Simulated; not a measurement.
# Lu2O8Cr2, PBE +U: a self-consistent calculation at fixed positions

Program: an electronic-structure code (development build), plane waves with its own PAW datasets. The cell matches entry 7222222 of the Crystallography Open Database, at 1.022 times its volume per atom.

## Input

Lengths are in Å, energies in eV and positions fractional. Keys for the starting density, mixing and convergence are left out.

```yaml
crystal:
  lattice:
    - [-3.53474211, 3.53474211, 3.11743847]
    - [3.53474211, -3.53474211, 3.11743847]
    - [3.53474211, 3.53474211, -3.11743847]
  atoms:
    - { symbol: Lu, position: [0.0, 0.0, 0.0] }
    - { symbol: Lu, position: [0.75, 0.25, 0.5] }
    - { symbol: O, position: [0.511, 0.331, 0.18] }
    - { symbol: O, position: [0.081, 0.401, 0.32] }
    - { symbol: O, position: [0.151, 0.331, 0.82] }
    - { symbol: O, position: [0.081, 0.761, 0.68] }
    - { symbol: O, position: [0.239, 0.919, 0.32] }
    - { symbol: O, position: [0.669, 0.489, 0.82] }
    - { symbol: O, position: [0.599, 0.919, 0.68] }
    - { symbol: O, position: [0.669, 0.849, 0.18] }
    - { symbol: Cr, position: [0.5, 0.5, 0.0] }
    - { symbol: Cr, position: [0.25, 0.75, 0.5] }
kpoints:
  mp_grid: { grid: [4, 4, 4], shift: [0.0, 0.0, 0.0] }
magnetization:
  spin_polarized: true
scf:
  occupations: { method: fermi_dirac }
hamiltonian:
  pseudopotentials: { kind: paw }
  xc: pbe
  hubbard: { projectors: atomic, sites: [{ species: Cr, l: d, u_eff: 2.64 }] }
basis:
  ecutwfc: 420
```

## Result

- Free energy: -40764.5736 eV per cell, -3397.0478 eV per atom (its zero depends on the PAW datasets)
- Energy extrapolated to zero smearing: -40764.4965 eV per cell
- Valence electrons: 126
- k-points at the start of the run: 13
- Spin: collinear
- Total spin moment of the cell: about 2.0 μB

Electrons near each atom are the smooth valence density's integral over a sphere (radii in Å: Lu 1.40, O 0.95, Cr 1.40). The spheres may overlap, only waves up to 11 Å⁻¹ are summed, and the values aren't ionic charges. The spin moments are the program's own, from other spheres that don't overlap.

| Atom | Electrons | Spin moment, μB |
|---|---|---|
| Lu 1 | 22.84 | 0.01 |
| Lu 2 | 22.84 | 0.01 |
| O 3 | 5.77 | -0.01 |
| O 4 | 5.77 | -0.01 |
| O 5 | 5.77 | -0.01 |
| O 6 | 5.77 | -0.01 |
| O 7 | 5.77 | -0.01 |
| O 8 | 5.77 | -0.01 |
| O 9 | 5.77 | -0.01 |
| O 10 | 5.77 | -0.01 |
| Cr 11 | 16.84 | 0.76 |
| Cr 12 | 16.84 | 0.76 |

Long-wave Fourier components of the smooth valence density, as its integral over the cell times exp(-iG·r), in electrons:

| h k l | d, Å | Re | Im |
|---|---|---|---|
| 0 1 0 | 4.676 | 7.25 | -7.25 |
| 0 1 -1 | 4.676 | 7.25 | 7.25 |
| 1 0 0 | 4.676 | 7.25 | 7.25 |
| 1 0 -1 | 4.676 | 7.25 | -7.25 |
| 1 -1 1 | 3.535 | 64.6 | 0.00 |
| 1 -1 -1 | 3.535 | 64.6 | 0.00 |
| 0 1 1 | 2.820 | 0.63 | 0.63 |
| 0 1 -2 | 2.820 | 0.63 | -0.63 |
| 1 0 1 | 2.820 | 0.63 | -0.63 |
| 1 0 -2 | 2.820 | 0.63 | 0.63 |
| 1 -2 0 | 2.820 | 0.63 | -0.63 |
| 1 -2 1 | 2.820 | 0.63 | 0.63 |
| 2 -1 0 | 2.820 | 0.63 | -0.63 |
| 2 -1 -1 | 2.820 | 0.63 | 0.63 |

This state isn't known to be the ground state.
